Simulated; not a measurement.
# Ir2B2Li, PBEsol: a self-consistent calculation at fixed positions

Program: an electronic-structure code (development build), plane waves with its own PAW datasets. The cell is a known structure type with other elements put in, then strained and with its atoms displaced. It was generated, and needn't be a real material.

## Input

Lengths are in Å, energies in eV and positions fractional. Keys for the starting density, mixing and convergence are left out.

```yaml
crystal:
  lattice:
    - [-0.005602, 3.478711, -0.003301]
    - [3.300914, -0.005602, -0.022436]
    - [1.680175, 1.741339, -4.873053]
  atoms:
    - { symbol: Ir, position: [0.735568, 0.250574, 0.511106] }
    - { symbol: Ir, position: [0.185041, 0.817911, 0.478105] }
    - { symbol: B, position: [0.452286, 0.362164, 0.236465] }
    - { symbol: B, position: [0.612945, 0.633423, 0.753875] }
    - { symbol: Li, position: [0.03215, 0.9706, 0.975994] }
kpoints:
  mp_grid: { grid: [6, 6, 4], shift: [0.5, 0.0, 0.0] }
magnetization:
  spin_polarized: false
scf:
  occupations: { method: fermi_dirac }
  lower_state_search: "off"
hamiltonian:
  pseudopotentials: { kind: paw }
  xc: pbesol
basis:
  ecutwfc: 420
```

## Result

- Free energy: -24102.4440 eV per cell, -4820.4888 eV per atom (its zero depends on the PAW datasets)
- Energy extrapolated to zero smearing: -24102.4099 eV per cell
- Valence electrons: 43
- k-points at the start of the run: 72
- Spin: not polarised

Electrons near each atom are the smooth valence density's integral over a sphere (radii in Å: Ir 1.40, B 1.15, Li 1.40). The spheres may overlap, only waves up to 11 Å⁻¹ are summed, and the values aren't ionic charges.

| Atom | Electrons |
|---|---|
| Ir 1 | 17.42 |
| Ir 2 | 17.40 |
| B 3 | 3.37 |
| B 4 | 3.31 |
| Li 5 | 2.87 |

Long-wave Fourier components of the smooth valence density, as its integral over the cell times exp(-iG·r), in electrons:

| h k l | d, Å | Re | Im |
|---|---|---|---|
| 0 0 1 | 4.860 | -24.6 | -0.56 |
| 1 0 1 | 3.277 | -5.05 | -1.39 |
| 1 0 0 | 3.273 | 2.52 | 0.97 |
| 0 1 1 | 3.138 | -2.69 | 0.94 |
| 0 1 0 | 3.113 | 4.29 | -0.60 |
| 0 0 2 | 2.430 | 14.9 | 1.41 |
| 1 -1 0 | 2.398 | -9.63 | -7.50 |
| 1 1 1 | 2.390 | -11.9 | -1.11 |
| 1 0 2 | 2.373 | 8.18 | 1.65 |
| 1 0 -1 | 2.369 | 1.48 | -0.92 |
| 0 1 2 | 2.328 | 2.50 | 0.82 |
| 0 1 -1 | 2.297 | -1.57 | 1.17 |
| 1 -1 -1 | 2.158 | 13.1 | 4.38 |
| 1 1 2 | 2.155 | 14.1 | 1.77 |

This state isn't known to be the ground state.
